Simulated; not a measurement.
# Br4Cu8S4Si, PBE: a self-consistent calculation at fixed positions

Program: an electronic-structure code (development build), plane waves with its own PAW datasets. The cell is a crystal's, with a point defect. It was generated, and needn't be a real material.

## Input

Lengths are in Å, energies in eV and positions fractional. Keys for the starting density, mixing and convergence are left out.

```yaml
crystal:
  lattice:
    - [9.78376, -0.105737, -0.114302]
    - [-0.044695, 4.114173, -0.024731]
    - [-0.103713, -0.053088, 8.57133]
  atoms:
    - { symbol: Br, position: [0.260265, 0.001384, 0.452688] }
    - { symbol: Br, position: [0.749294, 0.982902, 0.52882] }
    - { symbol: Cu, position: [0.096545, 0.989496, 0.232004] }
    - { symbol: Cu, position: [0.417129, 0.001285, 0.215376] }
    - { symbol: Cu, position: [0.58607, 0.999394, 0.775385] }
    - { symbol: Cu, position: [0.910374, 0.968431, 0.783404] }
    - { symbol: Br, position: [0.242395, 0.017785, 0.017669] }
    - { symbol: Br, position: [0.744555, 0.990725, 0.981891] }
    - { symbol: S, position: [0.011535, 0.49649, 0.754973] }
    - { symbol: S, position: [0.474961, 0.502477, 0.774655] }
    - { symbol: S, position: [0.517954, 0.473701, 0.238909] }
    - { symbol: S, position: [0.986442, 0.457852, 0.236909] }
    - { symbol: Cu, position: [0.252018, 0.485923, 0.781725] }
    - { symbol: Cu, position: [0.73847, 0.499514, 0.20941] }
    - { symbol: Cu, position: [0.006091, 0.518612, 0.495822] }
    - { symbol: Cu, position: [0.496945, 0.477708, 0.504189] }
    - { symbol: Si, position: [0.956856, 0.701555, 0.006607] }
kpoints:
  mp_grid: { grid: [2, 5, 2], shift: [0.0, 0.0, 0.5] }
magnetization:
  spin_polarized: false
scf:
  occupations: { method: fermi_dirac }
  lower_state_search: "off"
hamiltonian:
  pseudopotentials: { kind: paw }
  xc: pbe
basis:
  ecutwfc: 420
```

## Result

- Free energy: -68378.9940 eV per cell, -4022.2938 eV per atom (its zero depends on the PAW datasets)
- Energy extrapolated to zero smearing: -68378.8507 eV per cell
- Valence electrons: 208
- k-points at the start of the run: 10
- Spin: not polarised

Electrons near each atom are the smooth valence density's integral over a sphere (radii in Å: Br 1.40, Cu 1.40, S 1.32, Si 1.40). The spheres may overlap, only waves up to 11 Å⁻¹ are summed, and the values aren't ionic charges.

| Atom | Electrons |
|---|---|
| Br 1 | 6.10 |
| Br 2 | 6.05 |
| Cu 3 | 18.75 |
| Cu 4 | 18.62 |
| Cu 5 | 18.56 |
| Cu 6 | 18.80 |
| Br 7 | 6.14 |
| Br 8 | 6.22 |
| S 9 | 5.54 |
| S 10 | 5.43 |
| S 11 | 5.51 |
| S 12 | 5.56 |
| Cu 13 | 18.38 |
| Cu 14 | 18.42 |
| Cu 15 | 18.42 |
| Cu 16 | 18.33 |
| Si 17 | 3.42 |

Long-wave Fourier components of the smooth valence density, as its integral over the cell times exp(-iG·r), in electrons:

| h k l | d, Å | Re | Im |
|---|---|---|---|
| 1 0 0 | 9.780 | 0.28 | -0.73 |
| 0 0 1 | 8.569 | -10.2 | -0.72 |
| 1 0 -1 | 6.523 | 5.71 | 2.45 |
| 1 0 1 | 6.370 | -2.87 | 3.09 |
| 2 0 0 | 4.890 | 29.1 | -2.08 |
| 2 0 -1 | 4.292 | -26.9 | 1.49 |
| 0 0 2 | 4.285 | -55.1 | 0.62 |
| 2 0 1 | 4.204 | -36.9 | 2.82 |
| 0 1 0 | 4.113 | 1.31 | 2.70 |
| 1 0 -2 | 3.959 | -1.83 | -3.60 |
| 1 0 2 | 3.890 | 7.88 | 6.28 |
| 1 -1 0 | 3.821 | 3.56 | -8.34 |
| 1 1 0 | 3.762 | -4.25 | 9.07 |
| 0 1 -1 | 3.727 | 36.0 | 2.73 |

This state isn't known to be the ground state.
